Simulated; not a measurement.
# Fe2SnTi, BLYP +U with spin-orbit coupling: a self-consistent calculation at fixed positions

Program: an electronic-structure code (development build), plane waves with its own PAW datasets. The cell is strained, with displaced atoms. It was generated, and needn't be a real material.

## Input

Lengths are in Å, energies in eV and positions fractional. Keys for the starting density, mixing and convergence are left out.

```yaml
crystal:
  lattice:
    - [0.009101, 3.087875, 3.057587]
    - [3.060029, 0.045185, 3.021503]
    - [3.076476, 3.068238, 0.028738]
  atoms:
    - { symbol: Fe, position: [0.246382, 0.245428, 0.247189] }
    - { symbol: Fe, position: [0.756834, 0.76237, 0.749239] }
    - { symbol: Sn, position: [0.001645, 0.004147, 0.002452] }
    - { symbol: Ti, position: [0.499338, 0.496065, 0.492131] }
kpoints:
  mp_grid: { grid: [5, 5, 5], shift: [0.5, 0.0, 0.0] }
magnetization:
  noncollinear: true
  spin_orbit: true
scf:
  occupations: { method: fermi_dirac }
hamiltonian:
  pseudopotentials: { kind: paw_fr }
  xc: blyp
  hubbard:
    projectors: all-electron-ortho-atomic
    sites: [{ species: Fe, l: d, u_eff: 2.78 }]
basis:
  ecutwfc: 420
```

## Result

- Free energy: -17520.9471 eV per cell, -4380.2368 eV per atom (its zero depends on the PAW datasets)
- Energy extrapolated to zero smearing: -17520.9444 eV per cell
- Valence electrons: 58
- k-points at the start of the run: 63
- Spin: spinor wavefunctions, with every site's spin moment under 0.01 μB

Electrons near each atom are the smooth valence density's integral over a sphere (radii in Å: Fe 1.40, Sn 1.40, Ti 1.40). The spheres may overlap, only waves up to 11 Å⁻¹ are summed, and the values aren't ionic charges.

| Atom | Electrons |
|---|---|
| Fe 1 | 15.95 |
| Fe 2 | 15.96 |
| Sn 3 | 12.67 |
| Ti 4 | 11.09 |

Eigenvalues of the Hubbard occupation matrices (spin and orbital together):

- Fe 1 3d: 0.50 0.50 0.51 0.51 0.85 0.85 0.86 0.86 0.86 0.86
- Fe 2 3d: 0.51 0.51 0.51 0.51 0.85 0.85 0.86 0.86 0.86 0.86

Long-wave Fourier components of the smooth valence density, as the integral over the cell of the density times exp(-iG·r), in electrons:

| h k l | d, Å | Re | Im |
|---|---|---|---|
| 1 1 1 | 3.551 | -1.26 | -1.09 |
| 1 0 0 | 3.538 | 1.90 | -0.14 |
| 0 0 1 | 3.507 | 1.23 | -0.55 |
| 0 1 0 | 3.482 | 2.39 | -0.48 |
| 0 1 1 | 3.064 | -7.59 | 0.53 |
| 1 0 1 | 3.055 | -7.60 | 0.16 |
| 1 1 0 | 3.025 | -7.50 | 0.72 |
| 2 1 1 | 2.173 | 29.1 | -0.52 |
| 1 1 2 | 2.172 | 29.2 | 0.07 |
| 1 0 -1 | 2.155 | 29.0 | -0.59 |
| 1 -1 0 | 2.154 | 29.0 | 0.24 |
| 1 2 1 | 2.150 | 28.7 | -0.76 |
| 0 1 -1 | 2.127 | 28.6 | -0.82 |
| 2 1 2 | 1.856 | 2.42 | -0.98 |

A later search on this cell and these settings reached a lower state, so the state above isn't the ground state.
